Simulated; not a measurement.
# SrTe4Ag2Cs2, r2SCAN: a self-consistent calculation at fixed positions

Program: an electronic-structure code (development build), plane waves with its own PAW datasets. The cell is a known structure type with other elements put in, at an estimated volume. It was generated, and needn't be a real material.

## Input

Lengths are in Å, energies in eV and positions fractional. Keys for the starting density, mixing and convergence are left out.

```yaml
crystal:
  lattice:
    - [6.694764, 0.0, 0.0]
    - [3.347382, -7.799585, 0.0]
    - [0.0, 0.0, -6.705051]
  atoms:
    - { symbol: Sr, position: [0.0, 0.0, 0.0] }
    - { symbol: Te, position: [0.13618, 0.21242, 0.24098] }
    - { symbol: Te, position: [0.86382, 0.78758, 0.24098] }
    - { symbol: Te, position: [0.3486, 0.78758, 0.75902] }
    - { symbol: Te, position: [0.6514, 0.21242, 0.75902] }
    - { symbol: Ag, position: [0.0, 0.0, 0.5] }
    - { symbol: Ag, position: [0.5, 0.0, 0.0] }
    - { symbol: Cs, position: [0.5, 0.5, 0.2603] }
    - { symbol: Cs, position: [0.0, 0.5, 0.7397] }
kpoints:
  mp_grid: { grid: [3, 3, 3], shift: [0.0, 0.5, 0.5] }
magnetization:
  spin_polarized: false
scf:
  occupations: { method: fermi_dirac }
  lower_state_search: "off"
hamiltonian:
  pseudopotentials: { kind: paw }
  xc: r2scan
basis:
  ecutwfc: 500
```

## Result

- Free energy: -58119.7818 eV per cell, -6457.7535 eV per atom (its zero depends on the PAW datasets)
- Energy extrapolated to zero smearing: -58119.6257 eV per cell
- Valence electrons: 130
- k-points at the start of the run: 8
- Spin: not polarised

Electrons near each atom are the smooth valence density's integral over a sphere (radii in Å: Sr 1.40, Te 1.40, Ag 1.40, Cs 1.40). The spheres may overlap, only waves up to 11 Å⁻¹ are summed, and the values aren't ionic charges.

| Atom | Electrons |
|---|---|
| Sr 1 | 8.35 |
| Te 2 | 14.15 |
| Te 3 | 14.15 |
| Te 4 | 14.15 |
| Te 5 | 14.15 |
| Ag 6 | 17.97 |
| Ag 7 | 17.98 |
| Cs 8 | 6.68 |
| Cs 9 | 6.68 |

Long-wave Fourier components of the smooth valence density, as its integral over the cell times exp(-iG·r), in electrons:

| h k l | d, Å | Re | Im |
|---|---|---|---|
| 0 1 0 | 7.800 | 43.1 | 0.00 |
| 0 0 1 | 6.705 | 10.5 | 0.00 |
| 1 0 0 | 6.152 | 10.0 | 0.00 |
| 1 1 0 | 6.152 | 10.0 | 0.00 |
| 0 1 1 | 5.085 | 8.68 | 0.00 |
| 0 1 -1 | 5.085 | 8.68 | 0.00 |
| 1 0 1 | 4.533 | -24.3 | -20.2 |
| 1 0 -1 | 4.533 | -24.3 | 20.2 |
| 1 1 1 | 4.533 | -24.3 | 20.2 |
| 1 1 -1 | 4.533 | -24.3 | -20.2 |
| 1 2 0 | 4.107 | 5.36 | 0.00 |
| 1 -1 0 | 4.107 | 5.36 | 0.00 |
| 0 2 0 | 3.900 | 3.65 | 0.00 |
| 1 2 1 | 3.502 | -22.5 | 46.4 |

This state isn't known to be the ground state.
